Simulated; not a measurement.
# RbF3V, r2SCAN0: a self-consistent calculation at fixed positions

Program: an electronic-structure code (development build), plane waves with its own PAW datasets. The cell is strained, with displaced atoms. It was generated, and needn't be a real material.

## Input

Lengths are in Å, energies in eV and positions fractional. Keys for the starting density, mixing and convergence are left out.

```yaml
crystal:
  lattice:
    - [3.982656, -0.148447, 0.049905]
    - [-0.148447, 4.051341, 0.17238]
    - [0.049905, 0.17238, 4.309993]
  atoms:
    - { symbol: Rb, position: [0.918475, 0.945087, 0.958553] }
    - { symbol: F, position: [0.506219, 0.533832, 0.023577] }
    - { symbol: F, position: [0.013896, 0.552035, 0.465528] }
    - { symbol: F, position: [0.512785, 0.013491, 0.504147] }
    - { symbol: V, position: [0.458857, 0.482835, 0.488762], spin: 2.0 }
kpoints:
  mp_grid: { grid: [3, 3, 3], shift: [0, 0, 0] }
magnetization:
  spin_polarized: true
scf:
  occupations: { method: fermi_dirac }
hamiltonian:
  pseudopotentials: { kind: paw }
  xc: r2scan0
basis:
  ecutwfc: 500
```

## Result

The hybrid ran on the mesh above. Its free energy and density were then corrected to a 5×5×4 mesh, by adding the change that an r2SCAN run showed between the two meshes.

- Free energy: -8627.4947 eV per cell, -1725.4989 eV per atom (its zero depends on the PAW datasets)
- Valence electrons: 43
- k-points at the start of the run: 14
- Spin: collinear
- Total spin moment of the cell: about 3.0 μB

Electrons near each atom are the smooth valence density's integral over a sphere (radii in Å: Rb 1.40, F 0.96, V 1.40). The spheres may overlap, only waves up to 11 Å⁻¹ are summed, and the values aren't ionic charges. The spin moments are the program's own, from other spheres that don't overlap.

| Atom | Electrons | Spin moment, μB |
|---|---|---|
| Rb 1 | 7.59 | 0.00 |
| F 2 | 6.82 | 0.02 |
| F 3 | 6.86 | 0.04 |
| F 4 | 6.83 | 0.03 |
| V 5 | 12.68 | 2.04 |

Long-wave Fourier components of the smooth valence density, as its integral over the cell times exp(-iG·r), in electrons:

| h k l | d, Å | Re | Im |
|---|---|---|---|
| 0 0 1 | 4.298 | -10.6 | -1.33 |
| 0 1 0 | 4.033 | -10.2 | 3.63 |
| 1 0 0 | 3.973 | -10.8 | 0.43 |
| 0 1 1 | 3.072 | 6.68 | 5.98 |
| 1 0 1 | 2.960 | 5.42 | 5.30 |
| 1 -1 0 | 2.943 | 6.82 | 1.54 |
| 1 0 -1 | 2.877 | 6.69 | 3.23 |
| 0 1 -1 | 2.825 | 5.77 | -1.52 |
| 1 1 0 | 2.729 | 4.83 | 7.26 |
| 1 -1 -1 | 2.475 | 10.3 | 0.95 |
| 1 1 1 | 2.388 | 8.71 | -4.15 |
| 1 -1 1 | 2.384 | 9.54 | 1.75 |
| 1 1 -1 | 2.228 | 8.30 | -4.32 |
| 0 0 2 | 2.149 | 20.7 | 2.31 |

This state isn't known to be the ground state. A hybrid can settle in a wrong state on a partly filled d or f shell, so these values are doubtful.
